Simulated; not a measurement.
# LaO2F, revPBE0: a self-consistent calculation at fixed positions

Program: an electronic-structure code (development build), plane waves with its own PAW datasets. The system is an isolated atom, molecule or cluster in a periodic box.

## Input

Lengths are in Å, energies in eV and positions fractional. Keys for the starting density, mixing and convergence are left out.

```yaml
crystal:
  lattice:
    - [11.754148, 0.0, 0.0]
    - [0.0, 10.5239, 0.0]
    - [0.0, 0.0, 11.198673]
  atoms:
    - { symbol: La, position: [0.480617377, 0.467284312, 0.512974365] }
    - { symbol: O, position: [0.664995721, 0.380740414, 0.515866839] }
    - { symbol: O, position: [0.437222752, 0.625833596, 0.648378888] }
    - { symbol: F, position: [0.335004279, 0.374166404, 0.351621112] }
kpoints:
  mp_grid: { grid: [1, 1, 1], shift: [0, 0, 0] }
magnetization:
  spin_polarized: false
scf:
  occupations: { method: fermi_dirac, width: 0.087 }
hamiltonian:
  pseudopotentials: { kind: paw }
  xc: revpbe0
basis:
  ecutwfc: 420
```

## Result

- Free energy: -8198.5525 eV per cell, -2049.6381 eV per atom (its zero depends on the PAW datasets)
- Valence electrons: 30
- k-points at the start of the run: 1
- Spin: not polarised

Electrons near each atom are the smooth valence density's integral over a sphere (radii in Å: La 1.40, O 0.95, F 0.96). The spheres may overlap, only waves up to 11 Å⁻¹ are summed, and the values aren't ionic charges.

| Atom | Electrons |
|---|---|
| La 1 | 8.06 |
| O 2 | 5.31 |
| O 3 | 5.33 |
| F 4 | 6.63 |

Long-wave Fourier components of the smooth valence density, as its integral over the cell times exp(-iG·r), in electrons:

| h k l | d, Å | Re | Im |
|---|---|---|---|
| 1 0 0 | 11.754 | -21.6 | -4.50 |
| 0 0 1 | 11.199 | -23.3 | 0.43 |
| 0 1 0 | 10.524 | -22.8 | -6.86 |
| 1 0 1 | 8.108 | 13.4 | -1.68 |
| 1 0 -1 | 8.108 | 20.5 | 3.48 |
| 1 1 0 | 7.840 | 17.5 | 5.62 |
| 1 -1 0 | 7.840 | 16.3 | 0.78 |
| 0 1 1 | 7.669 | 10.9 | 5.79 |
| 0 1 -1 | 7.669 | 25.1 | 6.73 |
| 1 1 1 | 6.423 | -7.88 | 3.55 |
| 1 1 -1 | 6.423 | -22.5 | -10.6 |
| 1 -1 1 | 6.423 | -14.3 | -1.11 |
| 1 -1 -1 | 6.423 | -9.45 | 5.28 |
| 2 0 0 | 5.877 | 5.18 | 6.93 |

This state isn't known to be the ground state.
